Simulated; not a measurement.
# S4GeHgCu2, r2SCAN: a self-consistent calculation at fixed positions

Program: an electronic-structure code (development build), plane waves with its own PAW datasets. The cell is strained, with displaced atoms. It was generated, and needn't be a real material.

## Input

Lengths are in Å, energies in eV and positions fractional. Keys for the starting density, mixing and convergence are left out.

```yaml
crystal:
  lattice:
    - [-0.102731, 5.454094, -0.126339]
    - [5.322542, -0.102731, 0.032276]
    - [2.578901, 2.797044, -5.309004]
  atoms:
    - { symbol: S, position: [0.40254, 0.394045, 0.743614] }
    - { symbol: S, position: [0.586187, 0.143117, 0.259075] }
    - { symbol: S, position: [0.888595, 0.879898, 0.714887] }
    - { symbol: S, position: [0.120367, 0.599775, 0.269746] }
    - { symbol: Ge, position: [0.496095, 0.52043, 0.996542] }
    - { symbol: Hg, position: [0.015152, 0.983951, 0.002491] }
    - { symbol: Cu, position: [0.748938, 0.222627, 0.507483] }
    - { symbol: Cu, position: [0.243458, 0.749675, 0.512923] }
kpoints:
  mp_grid: { grid: [4, 4, 4], shift: [0.5, 0.5, 0.5] }
magnetization:
  spin_polarized: false
scf:
  occupations: { method: gaussian, width: 0.0261 }
  lower_state_search: "off"
hamiltonian:
  pseudopotentials: { kind: paw }
  xc: r2scan
basis:
  ecutwfc: 500
```

## Result

- Free energy: -35019.0131 eV per cell, -4377.3766 eV per atom (its zero depends on the PAW datasets)
- Energy extrapolated to zero smearing: -35019.0131 eV per cell
- Valence electrons: 96
- k-points at the start of the run: 32
- Spin: not polarised

Electrons near each atom are the smooth valence density's integral over a sphere (radii in Å: S 1.32, Ge 1.40, Hg 1.40, Cu 1.40). The spheres may overlap, only waves up to 11 Å⁻¹ are summed, and the values aren't ionic charges.

| Atom | Electrons |
|---|---|
| S 1 | 5.52 |
| S 2 | 5.46 |
| S 3 | 5.61 |
| S 4 | 5.54 |
| Ge 5 | 13.26 |
| Hg 6 | 18.77 |
| Cu 7 | 18.88 |
| Cu 8 | 18.95 |

Long-wave Fourier components of the smooth valence density, as the integral over the cell of the density times exp(-iG·r), in electrons:

| h k l | d, Å | Re | Im |
|---|---|---|---|
| 0 0 1 | 5.258 | -7.56 | 2.11 |
| 1 0 1 | 4.930 | 2.88 | -2.35 |
| 0 1 0 | 4.767 | 6.46 | 2.78 |
| 1 0 0 | 4.748 | 4.34 | -2.23 |
| 0 1 1 | 4.726 | -0.19 | 2.31 |
| 1 -1 0 | 3.880 | -6.47 | -0.44 |
| 1 1 1 | 3.736 | -6.41 | -1.49 |
| 1 -1 1 | 3.184 | 51.5 | 6.47 |
| 1 1 2 | 3.080 | 51.9 | -12.1 |
| 1 -1 -1 | 3.063 | 51.4 | -11.5 |
| 1 1 0 | 3.011 | 51.3 | 12.6 |
| 1 0 2 | 3.011 | 4.03 | -2.28 |
| 0 1 -1 | 2.941 | 1.43 | 1.90 |
| 0 1 2 | 2.913 | 7.49 | 1.08 |

This state isn't known to be the ground state.
